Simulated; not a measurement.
# Ag2Hg2As2S6, PBE: a self-consistent calculation at fixed positions

Program: an electronic-structure code (development build), plane waves with its own PAW datasets. The cell is a slab in vacuum. It was generated, and needn't be a real material.

## Input

Lengths are in Å, energies in eV and positions fractional. Keys for the starting density, mixing and convergence are left out.

```yaml
crystal:
  lattice:
    - [6.674439, 0.0, 0.0]
    - [-3.214086, -5.82842, 0.0]
    - [0.0, 0.0, 17.750716]
  atoms:
    - { symbol: Ag, position: [0.202546, 0.156313, 0.14974] }
    - { symbol: Ag, position: [0.397804, 0.444474, 0.349716] }
    - { symbol: Hg, position: [0.753753, 0.104498, 0.336617] }
    - { symbol: Hg, position: [0.858967, 0.494997, 0.13157] }
    - { symbol: As, position: [0.527659, 0.819863, 0.134487] }
    - { symbol: As, position: [0.069323, 0.764979, 0.333016] }
    - { symbol: S, position: [0.524641, 0.505733, 0.078148] }
    - { symbol: S, position: [0.773771, 0.789614, 0.277778] }
    - { symbol: S, position: [0.082433, 0.496425, 0.257029] }
    - { symbol: S, position: [0.244973, 0.811169, 0.057924] }
    - { symbol: S, position: [0.858569, 0.098328, 0.07601] }
    - { symbol: S, position: [0.36514, 0.113535, 0.276996] }
kpoints:
  mp_grid: { grid: [3, 3, 1], shift: [0.5, 0.5, 0.0] }
magnetization:
  spin_polarized: false
scf:
  occupations: { method: fermi_dirac }
  lower_state_search: "off"
hamiltonian:
  pseudopotentials: { kind: paw }
  xc: pbe
basis:
  ecutwfc: 420
```

## Result

- Free energy: -57931.7086 eV per cell, -4827.6424 eV per atom (its zero depends on the PAW datasets)
- Energy extrapolated to zero smearing: -57931.6202 eV per cell
- Valence electrons: 144
- k-points at the start of the run: 5
- Spin: not polarised

Electrons near each atom are the smooth valence density's integral over a sphere (radii in Å: Ag 1.40, Hg 1.40, As 1.40, S 1.32). The spheres may overlap, only waves up to 11 Å⁻¹ are summed, and the values aren't ionic charges.

| Atom | Electrons |
|---|---|
| Ag 1 | 17.95 |
| Ag 2 | 17.90 |
| Hg 3 | 18.51 |
| Hg 4 | 18.50 |
| As 5 | 14.02 |
| As 6 | 14.03 |
| S 7 | 5.26 |
| S 8 | 5.32 |
| S 9 | 5.24 |
| S 10 | 5.16 |
| S 11 | 5.21 |
| S 12 | 5.24 |

Long-wave Fourier components of the smooth valence density, as its integral over the cell times exp(-iG·r), in electrons:

| h k l | d, Å | Re | Im |
|---|---|---|---|
| 0 0 1 | 17.751 | 19.4 | -110 |
| 0 0 2 | 8.875 | -35.6 | -12.4 |
| 0 0 3 | 5.917 | 15.0 | -30.2 |
| 1 0 0 | 5.845 | 2.00 | -0.20 |
| 0 1 0 | 5.828 | -2.20 | -2.65 |
| 1 -1 0 | 5.739 | 3.96 | 1.64 |
| 1 0 1 | 5.551 | 1.88 | -2.87 |
| 1 0 -1 | 5.551 | 2.80 | 3.20 |
| 0 1 1 | 5.538 | -4.05 | 3.96 |
| 0 1 -1 | 5.538 | 2.78 | 2.30 |
| 1 -1 1 | 5.461 | -2.07 | -8.35 |
| 1 -1 -1 | 5.461 | -3.19 | -0.65 |
| 1 0 2 | 4.881 | -5.43 | -2.14 |
| 1 0 -2 | 4.881 | -4.57 | 5.53 |

This state isn't known to be the ground state.
